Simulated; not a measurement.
# Ge2Zr2Se2, PBE: a self-consistent calculation at fixed positions

Program: an electronic-structure code (development build), plane waves with its own PAW datasets. The cell matches entry 1538436 of the Crystallography Open Database, at 0.990 times its volume per atom.

## Input

Lengths are in Å, energies in eV and positions fractional. Keys for the starting density, mixing and convergence are left out.

```yaml
crystal:
  lattice:
    - [3.678039, 0.0, 0.0]
    - [0.0, 3.678039, 0.0]
    - [0.0, 0.0, 8.21329]
  atoms:
    - { symbol: Ge, position: [0.0, 0.0, 0.0] }
    - { symbol: Ge, position: [0.5, 0.5, 0.0] }
    - { symbol: Zr, position: [0.0, 0.5, 0.268] }
    - { symbol: Zr, position: [0.5, 0.0, 0.732] }
    - { symbol: Se, position: [0.0, 0.5, 0.618] }
    - { symbol: Se, position: [0.5, 0.0, 0.382] }
kpoints:
  mp_grid: { grid: [5, 5, 3], shift: [0.5, 0.5, 0.5] }
magnetization:
  spin_polarized: false
scf:
  occupations: { method: fermi_dirac }
  lower_state_search: "off"
hamiltonian:
  pseudopotentials: { kind: paw }
  xc: pbe
basis:
  ecutwfc: 420
```

## Result

- Free energy: -27901.9668 eV per cell, -4650.3278 eV per atom (its zero depends on the PAW datasets)
- Energy extrapolated to zero smearing: -27901.9341 eV per cell
- Valence electrons: 84
- k-points at the start of the run: 12
- Spin: not polarised

Electrons near each atom are the smooth valence density's integral over a sphere (radii in Å: Ge 1.40, Zr 1.40, Se 1.40). The spheres may overlap, only waves up to 11 Å⁻¹ are summed, and the values aren't ionic charges.

| Atom | Electrons |
|---|---|
| Ge 1 | 13.25 |
| Ge 2 | 13.25 |
| Zr 3 | 10.03 |
| Zr 4 | 10.03 |
| Se 5 | 15.24 |
| Se 6 | 15.24 |

Long-wave Fourier components of the smooth valence density, as its integral over the cell times exp(-iG·r), in electrons:

| h k l | d, Å | Re | Im |
|---|---|---|---|
| 0 0 1 | 8.213 | 1.74 | 0.00 |
| 0 0 2 | 4.107 | 9.25 | 0.00 |
| 0 1 1 | 3.357 | 0.00 | -2.50 |
| 0 1 -1 | 3.357 | 0.00 | 2.50 |
| 1 0 1 | 3.357 | 0.00 | 2.50 |
| 1 0 -1 | 3.357 | 0.00 | -2.50 |
| 0 1 2 | 2.740 | 0.00 | 18.1 |
| 0 1 -2 | 2.740 | 0.00 | -18.1 |
| 1 0 2 | 2.740 | 0.00 | -18.1 |
| 1 0 -2 | 2.740 | 0.00 | 18.1 |
| 0 0 3 | 2.738 | 34.0 | 0.00 |
| 1 1 0 | 2.601 | -11.8 | 0.00 |
| 1 -1 0 | 2.601 | -11.8 | 0.00 |
| 1 1 1 | 2.479 | 32.2 | 0.00 |

This state isn't known to be the ground state.
